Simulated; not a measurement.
# Tl6Sc2Pt2, r2SCAN: a self-consistent calculation at fixed positions

Program: an electronic-structure code (development build), plane waves with its own PAW datasets. The cell is a known structure type with other elements put in, then strained and with its atoms displaced. It was generated, and needn't be a real material.

## Input

Lengths are in Å, energies in eV and positions fractional. Keys for the starting density, mixing and convergence are left out.

```yaml
crystal:
  lattice:
    - [3.343577, 6.111695, 0.06925]
    - [-3.507824, 6.206523, 0.277192]
    - [-0.185049, 0.177998, 5.981769]
  atoms:
    - { symbol: Tl, position: [0.157349, 0.184862, 0.24866] }
    - { symbol: Tl, position: [0.8676, 0.312683, 0.743911] }
    - { symbol: Tl, position: [0.72626, 0.140652, 0.244742] }
    - { symbol: Tl, position: [0.823624, 0.827886, 0.756745] }
    - { symbol: Tl, position: [0.171624, 0.673674, 0.317902] }
    - { symbol: Tl, position: [0.306086, 0.828371, 0.785282] }
    - { symbol: Sc, position: [0.67878, 0.658794, 0.254726] }
    - { symbol: Sc, position: [0.352229, 0.348511, 0.731568] }
    - { symbol: Pt, position: [0.010971, 0.994399, 0.002872] }
    - { symbol: Pt, position: [0.998812, 0.986328, 0.498367] }
kpoints:
  mp_grid: { grid: [3, 3, 3], shift: [0.5, 0.5, 0.0] }
magnetization:
  spin_polarized: false
scf:
  occupations: { method: gaussian, width: 0.0201 }
  lower_state_search: "off"
hamiltonian:
  pseudopotentials: { kind: paw }
  xc: r2scan
basis:
  ecutwfc: 500
```

## Result

- Free energy: -98094.8386 eV per cell, -9809.4839 eV per atom (its zero depends on the PAW datasets)
- Energy extrapolated to zero smearing: -98094.8378 eV per cell
- Valence electrons: 136
- k-points at the start of the run: 14
- Spin: not polarised

Electrons near each atom are the smooth valence density's integral over a sphere (radii in Å: Tl 1.40, Sc 1.40, Pt 1.40). The spheres may overlap, only waves up to 11 Å⁻¹ are summed, and the values aren't ionic charges.

| Atom | Electrons |
|---|---|
| Tl 1 | 11.44 |
| Tl 2 | 11.58 |
| Tl 3 | 12.06 |
| Tl 4 | 11.46 |
| Tl 5 | 11.74 |
| Tl 6 | 11.82 |
| Sc 7 | 9.17 |
| Sc 8 | 9.19 |
| Pt 9 | 18.04 |
| Pt 10 | 18.11 |

Long-wave Fourier components of the smooth valence density, as its integral over the cell times exp(-iG·r), in electrons:

| h k l | d, Å | Re | Im |
|---|---|---|---|
| 1 1 0 | 6.150 | 37.0 | 0.69 |
| 0 1 0 | 6.041 | 33.4 | 2.54 |
| 0 0 1 | 5.966 | -2.95 | 0.21 |
| 1 0 0 | 5.917 | 39.8 | -0.40 |
| 0 1 1 | 4.428 | 1.14 | -2.69 |
| 1 1 1 | 4.409 | -1.00 | -6.44 |
| 1 0 -1 | 4.254 | -2.43 | 3.42 |
| 1 1 -1 | 4.166 | -0.23 | -6.31 |
| 1 0 1 | 4.150 | -1.46 | -0.84 |
| 0 1 -1 | 4.083 | 6.80 | -0.07 |
| 1 2 0 | 3.555 | 22.3 | 2.70 |
| 2 1 0 | 3.479 | 23.5 | -6.03 |
| 1 -1 0 | 3.420 | 23.6 | 3.85 |
| 1 2 1 | 3.168 | 7.46 | -3.63 |

This state isn't known to be the ground state.
